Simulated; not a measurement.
# Pt4Ge4Gd2, r2SCAN +U: a self-consistent calculation at fixed positions

Program: an electronic-structure code (development build), plane waves with its own PAW datasets. The cell is a known structure type with other elements put in, at an estimated volume. It was generated, and needn't be a real material.

## Input

Lengths are in Å, energies in eV and positions fractional. Keys for the starting density, mixing and convergence are left out.

```yaml
crystal:
  lattice:
    - [4.30873178, 0.0, 0.0]
    - [0.0, 4.30873178, 0.0]
    - [0.0, 0.0, 10.10795796]
  atoms:
    - { symbol: Pt, position: [0.0, 0.0, 0.0] }
    - { symbol: Pt, position: [0.5, 0.5, 0.0] }
    - { symbol: Ge, position: [0.0, 0.0, 0.5] }
    - { symbol: Ge, position: [0.5, 0.5, 0.5] }
    - { symbol: Pt, position: [0.0, 0.5, 0.376] }
    - { symbol: Pt, position: [0.5, 0.0, 0.624] }
    - { symbol: Ge, position: [0.0, 0.5, 0.131] }
    - { symbol: Ge, position: [0.5, 0.0, 0.869] }
    - { symbol: Gd, position: [0.0, 0.5, 0.744] }
    - { symbol: Gd, position: [0.5, 0.0, 0.256] }
kpoints:
  mp_grid: { grid: [4, 4, 2], shift: [0.5, 0.5, 0.0] }
magnetization:
  spin_polarized: true
scf:
  occupations: { method: gaussian, width: 0.0108 }
hamiltonian:
  pseudopotentials: { kind: paw }
  xc: r2scan
  hubbard:
    projectors: all-electron-ortho-atomic
    sites: [{ species: Gd, l: f, u_eff: 2.21 }]
basis:
  ecutwfc: 500
```

## Result

- Free energy: -86060.4009 eV per cell, -8606.0401 eV per atom (its zero depends on the PAW datasets)
- Energy extrapolated to zero smearing: -86060.4004 eV per cell
- Valence electrons: 164
- k-points at the start of the run: 6
- Spin: collinear
- Total spin moment of the cell: about 15.0 μB

Electrons near each atom are the smooth valence density's integral over a sphere (radii in Å: Pt 1.40, Ge 1.40, Gd 1.40). The spheres may overlap, only waves up to 11 Å⁻¹ are summed, and the values aren't ionic charges. The spin moments are the program's own, from other spheres that don't overlap.

| Atom | Electrons | Spin moment, μB |
|---|---|---|
| Pt 1 | 17.16 | 0.07 |
| Pt 2 | 17.16 | 0.07 |
| Ge 3 | 13.33 | 0.01 |
| Ge 4 | 13.33 | 0.01 |
| Pt 5 | 17.35 | 0.01 |
| Pt 6 | 17.35 | 0.01 |
| Ge 7 | 13.30 | 0.01 |
| Ge 8 | 13.30 | 0.01 |
| Gd 9 | 15.59 | 7.19 |
| Gd 10 | 15.59 | 7.19 |

Long-wave Fourier components of the smooth valence density, as the integral over the cell of the density times exp(-iG·r), in electrons:

| h k l | d, Å | Re | Im |
|---|---|---|---|
| 0 0 1 | 10.108 | 0.06 | 0.00 |
| 0 0 2 | 5.054 | 23.9 | 0.00 |
| 0 1 1 | 3.964 | 0.00 | 9.83 |
| 0 1 -1 | 3.964 | 0.00 | -9.83 |
| 1 0 1 | 3.964 | 0.00 | -9.83 |
| 1 0 -1 | 3.964 | 0.00 | 9.83 |
| 0 0 3 | 3.369 | 6.63 | 0.00 |
| 0 1 2 | 3.279 | 0.00 | -1.65 |
| 0 1 -2 | 3.279 | 0.00 | 1.65 |
| 1 0 2 | 3.279 | 0.00 | 1.65 |
| 1 0 -2 | 3.279 | 0.00 | -1.65 |
| 1 1 0 | 3.047 | -20.7 | 0.00 |
| 1 -1 0 | 3.047 | -20.7 | 0.00 |
| 1 1 1 | 2.917 | 5.08 | 0.00 |

This state isn't known to be the ground state.
